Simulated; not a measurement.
# U2Bi2, PBE +U: a self-consistent calculation at fixed positions

Program: an electronic-structure code (development build), plane waves with its own PAW datasets. The cell matches entry 9008755 of the Crystallography Open Database, at 1.018 times its volume per atom.

## Input

Lengths are in Å, energies in eV and positions fractional. Keys for the starting density, mixing and convergence are left out.

```yaml
crystal:
  lattice:
    - [0.0, 3.20066009, 3.20066009]
    - [6.40132017, 0.0, 6.40132017]
    - [3.20066009, 3.20066009, 0.0]
  atoms:
    - { symbol: U, position: [0.0, 0.0, 0.0], spin: 2.0 }
    - { symbol: U, position: [0.0, 0.5, 0.0], spin: 2.0 }
    - { symbol: Bi, position: [0.5, 0.25, 0.5] }
    - { symbol: Bi, position: [0.5, 0.75, 0.5] }
kpoints:
  mp_grid: { grid: [5, 3, 5], shift: [0.0, 0.0, 0.0] }
magnetization:
  spin_polarized: true
scf:
  occupations: { method: fermi_dirac }
hamiltonian:
  pseudopotentials: { kind: paw }
  xc: pbe
  hubbard:
    projectors: all-electron-ortho-atomic
    sites: [{ species: U, l: f, u_eff: 6.36 }]
basis:
  ecutwfc: 420
```

## Result

- Free energy: -52971.6481 eV per cell, -13242.9120 eV per atom (its zero depends on the PAW datasets)
- Energy extrapolated to zero smearing: -52971.6365 eV per cell
- Valence electrons: 58
- k-points at the start of the run: 38 (the crystal's symmetry wasn't imposed)
- Spin: collinear
- Total spin moment of the cell: about 5.9 μB

Electrons near each atom are the smooth valence density's integral over a sphere (radii in Å: U 1.40, Bi 1.40). The spheres may overlap, only waves up to 11 Å⁻¹ are summed, and the values aren't ionic charges. The spin moments are the program's own, from other spheres that don't overlap.

| Atom | Electrons | Spin moment, μB |
|---|---|---|
| U 1 | 10.92 | 2.83 |
| U 2 | 10.92 | 2.83 |
| Bi 3 | 13.12 | -0.08 |
| Bi 4 | 13.12 | -0.08 |

Long-wave Fourier components of the smooth valence density, as the integral over the cell of the density times exp(-iG·r), in electrons:

| h k l | d, Å | Re | Im |
|---|---|---|---|
| 0 0 1 | 3.696 | -4.62 | 0.00 |
| 1 0 0 | 3.696 | -4.62 | 0.00 |
| 1 2 1 | 3.696 | -4.61 | 0.00 |
| 0 2 0 | 3.696 | -4.64 | 0.00 |
| 1 0 1 | 3.201 | 29.2 | 0.00 |
| 0 2 1 | 3.201 | 29.2 | 0.00 |
| 1 2 0 | 3.201 | 29.2 | 0.00 |
| 1 0 -1 | 2.263 | 17.1 | 0.00 |
| 1 2 2 | 2.263 | 17.1 | 0.00 |
| 2 2 1 | 2.263 | 17.1 | 0.00 |
| 0 2 -1 | 2.263 | 17.1 | 0.00 |
| 1 -2 0 | 2.263 | 17.1 | 0.00 |
| 1 4 1 | 2.263 | 17.1 | 0.00 |
| 2 2 2 | 1.930 | -4.04 | 0.00 |

This state isn't known to be the ground state. An open f shell has many self-consistent states, and a run often ends in a higher one.
